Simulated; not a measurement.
# Pd2SmAl3, PBE: a self-consistent calculation at fixed positions

Program: an electronic-structure code (development build), plane waves with its own PAW datasets. The cell matches entry 1522065 of the Crystallography Open Database, at 1.006 times its volume per atom.

## Input

Lengths are in Å, energies in eV and positions fractional. Keys for the starting density, mixing and convergence are left out.

```yaml
crystal:
  lattice:
    - [2.711924, 4.697188, 0.0]
    - [-2.711924, 4.697188, 0.0]
    - [0.0, 0.0, 4.208049]
  atoms:
    - { symbol: Pd, position: [0.3333, 0.3334, 0.0] }
    - { symbol: Pd, position: [0.6666, 0.6667, 0.0] }
    - { symbol: Sm, position: [0.0, 0.0, 0.0] }
    - { symbol: Al, position: [0.5, 0.5, 0.5] }
    - { symbol: Al, position: [0.5, 0.0, 0.5] }
    - { symbol: Al, position: [0.0, 0.5, 0.5] }
kpoints:
  mp_grid: { grid: [4, 4, 4], shift: [0.0, 0.0, 0.0] }
magnetization:
  spin_polarized: false
scf:
  occupations: { method: fermi_dirac }
  lower_state_search: "off"
hamiltonian:
  pseudopotentials: { kind: paw }
  xc: pbe
basis:
  ecutwfc: 420
```

## Result

- Free energy: -23803.0606 eV per cell, -3967.1768 eV per atom (its zero depends on the PAW datasets)
- Energy extrapolated to zero smearing: -23802.6444 eV per cell
- Valence electrons: 61
- k-points at the start of the run: 21
- Spin: not polarised

Electrons near each atom are the smooth valence density's integral over a sphere (radii in Å: Pd 1.40, Sm 1.40, Al 1.40). The spheres may overlap, only waves up to 11 Å⁻¹ are summed, and the values aren't ionic charges.

| Atom | Electrons |
|---|---|
| Pd 1 | 17.48 |
| Pd 2 | 17.48 |
| Sm 3 | 13.67 |
| Al 4 | 2.30 |
| Al 5 | 2.30 |
| Al 6 | 2.30 |

Long-wave Fourier components of the smooth valence density, as its integral over the cell times exp(-iG·r), in electrons:

| h k l | d, Å | Re | Im |
|---|---|---|---|
| 0 1 0 | 4.697 | -4.51 | 0.00 |
| 1 0 0 | 4.697 | -4.51 | 0.00 |
| 1 1 0 | 4.697 | -4.50 | 0.00 |
| 0 0 1 | 4.208 | 35.9 | 0.00 |
| 0 1 1 | 3.134 | -2.44 | 0.00 |
| 0 1 -1 | 3.134 | -2.44 | 0.00 |
| 1 0 1 | 3.134 | -2.44 | 0.00 |
| 1 0 -1 | 3.134 | -2.44 | 0.00 |
| 1 1 1 | 3.134 | -2.44 | 0.00 |
| 1 1 -1 | 3.134 | -2.44 | 0.00 |
| 1 -1 0 | 2.712 | 28.8 | 0.01 |
| 1 2 0 | 2.712 | 28.8 | -0.01 |
| 2 1 0 | 2.712 | 28.8 | 0.01 |
| 0 2 0 | 2.349 | -2.55 | 0.01 |

This state isn't known to be the ground state.
